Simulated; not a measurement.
# Nb6Sb2, PBE: a self-consistent calculation at fixed positions

Program: an electronic-structure code (development build), plane waves with its own PAW datasets. The cell is a known structure type with other elements put in, at an estimated volume. It was generated, and needn't be a real material.

## Input

Lengths are in Å, energies in eV and positions fractional. Keys for the starting density, mixing and convergence are left out.

```yaml
crystal:
  lattice:
    - [5.292375, 0.0, 0.0]
    - [0.0, 5.292375, 0.0]
    - [0.0, 0.0, 5.292375]
  atoms:
    - { symbol: Nb, position: [0.25, 0.0, 0.5] }
    - { symbol: Nb, position: [0.5, 0.75, 0.0] }
    - { symbol: Nb, position: [0.75, 0.0, 0.5] }
    - { symbol: Nb, position: [0.5, 0.25, 0.0] }
    - { symbol: Nb, position: [0.0, 0.5, 0.75] }
    - { symbol: Nb, position: [0.0, 0.5, 0.25] }
    - { symbol: Sb, position: [0.0, 0.0, 0.0] }
    - { symbol: Sb, position: [0.5, 0.5, 0.5] }
kpoints:
  mp_grid: { grid: [4, 4, 4], shift: [0.5, 0.5, 0.5] }
magnetization:
  spin_polarized: false
scf:
  occupations: { method: gaussian, width: 0.0602 }
  lower_state_search: "off"
hamiltonian:
  pseudopotentials: { kind: paw }
  xc: pbe
basis:
  ecutwfc: 420
```

## Result

- Free energy: -40284.9821 eV per cell, -5035.6228 eV per atom (its zero depends on the PAW datasets)
- Energy extrapolated to zero smearing: -40284.9759 eV per cell
- Valence electrons: 108
- k-points at the start of the run: 4
- Spin: not polarised

Electrons near each atom are the smooth valence density's integral over a sphere (radii in Å: Nb 1.40, Sb 1.40). The spheres may overlap, only waves up to 11 Å⁻¹ are summed, and the values aren't ionic charges.

| Atom | Electrons |
|---|---|
| Nb 1 | 11.47 |
| Nb 2 | 11.47 |
| Nb 3 | 11.47 |
| Nb 4 | 11.47 |
| Nb 5 | 11.47 |
| Nb 6 | 11.47 |
| Sb 7 | 13.39 |
| Sb 8 | 13.39 |

Long-wave Fourier components of the smooth valence density, as its integral over the cell times exp(-iG·r), in electrons:

| h k l | d, Å | Re | Im |
|---|---|---|---|
| 0 1 1 | 3.742 | 3.93 | 0.00 |
| 0 1 -1 | 3.742 | 3.93 | 0.00 |
| 1 0 1 | 3.742 | 3.93 | 0.00 |
| 1 0 -1 | 3.742 | 3.93 | 0.00 |
| 1 1 0 | 3.742 | 3.93 | 0.00 |
| 1 -1 0 | 3.742 | 3.93 | 0.00 |
| 0 0 2 | 2.646 | 27.6 | 0.00 |
| 0 2 0 | 2.646 | 27.6 | 0.00 |
| 2 0 0 | 2.646 | 27.6 | 0.00 |
| 0 1 2 | 2.367 | 19.7 | 0.00 |
| 0 1 -2 | 2.367 | 19.7 | 0.00 |
| 0 2 1 | 2.367 | -19.7 | 0.00 |
| 0 2 -1 | 2.367 | -19.7 | 0.00 |
| 1 0 2 | 2.367 | -19.7 | 0.00 |

This state isn't known to be the ground state.
